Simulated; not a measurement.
# Ni2F6Tl2, r2SCAN: a self-consistent calculation at fixed positions

Program: an electronic-structure code (development build), plane waves with its own PAW datasets. The cell is a known structure type with other elements put in, at an estimated volume. It was generated, and needn't be a real material.

## Input

Lengths are in Å, energies in eV and positions fractional. Keys for the starting density, mixing and convergence are left out.

```yaml
crystal:
  lattice:
    - [4.04404344, 0.0, 0.0]
    - [0.0, 4.04404344, 0.0]
    - [0.0, 0.0, 8.08808687]
  atoms:
    - { symbol: Ni, position: [0.0, 0.0, 0.0], spin: 2.0 }
    - { symbol: Ni, position: [0.0, 0.0, 0.5], spin: -2.0 }
    - { symbol: F, position: [0.5, 0.0, 0.0] }
    - { symbol: F, position: [0.5, 0.0, 0.5] }
    - { symbol: F, position: [0.0, 0.5, 0.0] }
    - { symbol: F, position: [0.0, 0.5, 0.5] }
    - { symbol: F, position: [0.0, 0.0, 0.25] }
    - { symbol: F, position: [0.0, 0.0, 0.75] }
    - { symbol: Tl, position: [0.5, 0.5, 0.25] }
    - { symbol: Tl, position: [0.5, 0.5, 0.75] }
kpoints:
  mp_grid: { grid: [5, 5, 3], shift: [0.0, 0.0, 0.0] }
magnetization:
  spin_polarized: true
scf:
  occupations: { method: fermi_dirac, width: 0.0126 }
hamiltonian:
  pseudopotentials: { kind: paw }
  xc: r2scan
basis:
  ecutwfc: 500
```

## Result

- Free energy: -39470.1354 eV per cell, -3947.0135 eV per atom (its zero depends on the PAW datasets)
- Energy extrapolated to zero smearing: -39470.1354 eV per cell
- Valence electrons: 104
- k-points at the start of the run: 12
- Spin: collinear
- Total spin moment of the cell: about 0.0 μB

Electrons near each atom are the smooth valence density's integral over a sphere (radii in Å: Ni 1.38, F 0.96, Tl 1.40). The spheres may overlap, only waves up to 11 Å⁻¹ are summed, and the values aren't ionic charges. The spin moments are the program's own, from other spheres that don't overlap.

| Atom | Electrons | Spin moment, μB |
|---|---|---|
| Ni 1 | 17.50 | 1.73 |
| Ni 2 | 17.50 | -1.73 |
| F 3 | 6.75 | 0.06 |
| F 4 | 6.75 | -0.06 |
| F 5 | 6.75 | 0.06 |
| F 6 | 6.75 | -0.06 |
| F 7 | 6.75 | 0.00 |
| F 8 | 6.75 | 0.00 |
| Tl 9 | 11.18 | 0.00 |
| Tl 10 | 11.18 | 0.00 |

Long-wave Fourier components of the smooth valence density, as its integral over the cell times exp(-iG·r), in electrons:

| h k l | d, Å | Re | Im |
|---|---|---|---|
| 0 1 0 | 4.044 | 24.4 | 0.00 |
| 1 0 0 | 4.044 | 24.4 | 0.00 |
| 0 0 2 | 4.044 | 24.4 | 0.00 |
| 1 1 0 | 2.860 | 28.7 | 0.00 |
| 1 -1 0 | 2.860 | 28.7 | 0.00 |
| 0 1 2 | 2.860 | 28.7 | 0.00 |
| 0 1 -2 | 2.860 | 28.7 | 0.00 |
| 1 0 2 | 2.860 | 28.7 | 0.00 |
| 1 0 -2 | 2.860 | 28.7 | 0.00 |
| 1 1 2 | 2.335 | -14.6 | 0.00 |
| 1 1 -2 | 2.335 | -14.6 | 0.00 |
| 1 -1 2 | 2.335 | -14.6 | 0.00 |
| 1 -1 -2 | 2.335 | -14.6 | 0.00 |
| 0 2 0 | 2.022 | 53.4 | 0.00 |

This state isn't known to be the ground state.
